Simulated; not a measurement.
# Pd3S8P2, r2SCAN +U: a self-consistent calculation at fixed positions

Program: an electronic-structure code (development build), plane waves with its own PAW datasets. The cell is strained, with displaced atoms. It was generated, and needn't be a real material.

## Input

Lengths are in Å, energies in eV and positions fractional. Keys for the starting density, mixing and convergence are left out.

```yaml
crystal:
  lattice:
    - [6.602308, -0.058951, 0.097955]
    - [-3.352207, 5.937752, -0.033063]
    - [0.10373, 0.01946, 7.103681]
  atoms:
    - { symbol: Pd, position: [0.503298, 0.030939, 0.005135] }
    - { symbol: Pd, position: [0.969374, 0.493265, 0.00907] }
    - { symbol: Pd, position: [0.532545, 0.514322, 0.025841] }
    - { symbol: S, position: [0.199809, 0.851619, 0.180638] }
    - { symbol: S, position: [0.151573, 0.306186, 0.202167] }
    - { symbol: S, position: [0.656518, 0.812764, 0.170652] }
    - { symbol: S, position: [0.844473, 0.219745, 0.829318] }
    - { symbol: S, position: [0.322089, 0.158442, 0.836282] }
    - { symbol: S, position: [0.849293, 0.637298, 0.823889] }
    - { symbol: P, position: [0.333357, 0.693661, 0.285332] }
    - { symbol: P, position: [0.681684, 0.338163, 0.696595] }
    - { symbol: S, position: [0.323263, 0.660404, 0.597343] }
    - { symbol: S, position: [0.675655, 0.315433, 0.410189] }
kpoints:
  mp_grid: { grid: [3, 3, 3], shift: [0.5, 0.0, 0.0] }
magnetization:
  spin_polarized: false
scf:
  occupations: { method: fermi_dirac, width: 0.041 }
  lower_state_search: "off"
hamiltonian:
  pseudopotentials: { kind: paw }
  xc: r2scan
  hubbard:
    projectors: all-electron-ortho-atomic
    sites: [{ species: Pd, l: d, u: 3.43, j: 0.62 }]
basis:
  ecutwfc: 500
```

## Result

- Free energy: -29718.3008 eV per cell, -2286.0231 eV per atom (its zero depends on the PAW datasets)
- Energy extrapolated to zero smearing: -29718.3008 eV per cell
- Valence electrons: 112
- k-points at the start of the run: 14
- Spin: not polarised

Electrons near each atom are the smooth valence density's integral over a sphere (radii in Å: Pd 1.40, S 1.32, P 1.39). The spheres may overlap, only waves up to 11 Å⁻¹ are summed, and the values aren't ionic charges.

| Atom | Electrons |
|---|---|
| Pd 1 | 17.90 |
| Pd 2 | 18.00 |
| Pd 3 | 17.78 |
| S 4 | 5.94 |
| S 5 | 5.20 |
| S 6 | 5.84 |
| S 7 | 6.03 |
| S 8 | 5.45 |
| S 9 | 5.96 |
| P 10 | 5.49 |
| P 11 | 5.76 |
| S 12 | 5.17 |
| S 13 | 5.34 |

Eigenvalues of the Hubbard occupation matrices (for one spin):

- Pd 1 4d: 0.69 0.97 0.98 0.98 0.99
- Pd 2 4d: 0.70 0.97 0.97 0.98 0.98
- Pd 3 4d: 0.70 0.97 0.97 0.98 0.98

Long-wave Fourier components of the smooth valence density, as its integral over the cell times exp(-iG·r), in electrons:

| h k l | d, Å | Re | Im |
|---|---|---|---|
| 0 0 1 | 7.101 | 51.6 | -4.60 |
| 0 1 0 | 5.907 | -20.5 | -3.67 |
| 1 -1 0 | 5.805 | -22.7 | -7.98 |
| 1 0 0 | 5.719 | -18.6 | 5.69 |
| 0 1 1 | 4.554 | -1.58 | -2.01 |
| 1 -1 1 | 4.546 | -1.02 | -9.88 |
| 0 1 -1 | 4.529 | -16.4 | -1.71 |
| 1 0 1 | 4.517 | -16.0 | 9.22 |
| 1 -1 -1 | 4.445 | -16.1 | -4.63 |
| 1 0 -1 | 4.394 | -2.66 | 2.48 |
| 0 0 2 | 3.551 | 25.6 | -5.84 |
| 1 -2 0 | 3.409 | -7.15 | -3.51 |
| 1 1 0 | 3.356 | -8.76 | -8.30 |
| 2 -1 0 | 3.300 | -7.49 | 0.26 |

This state isn't known to be the ground state.
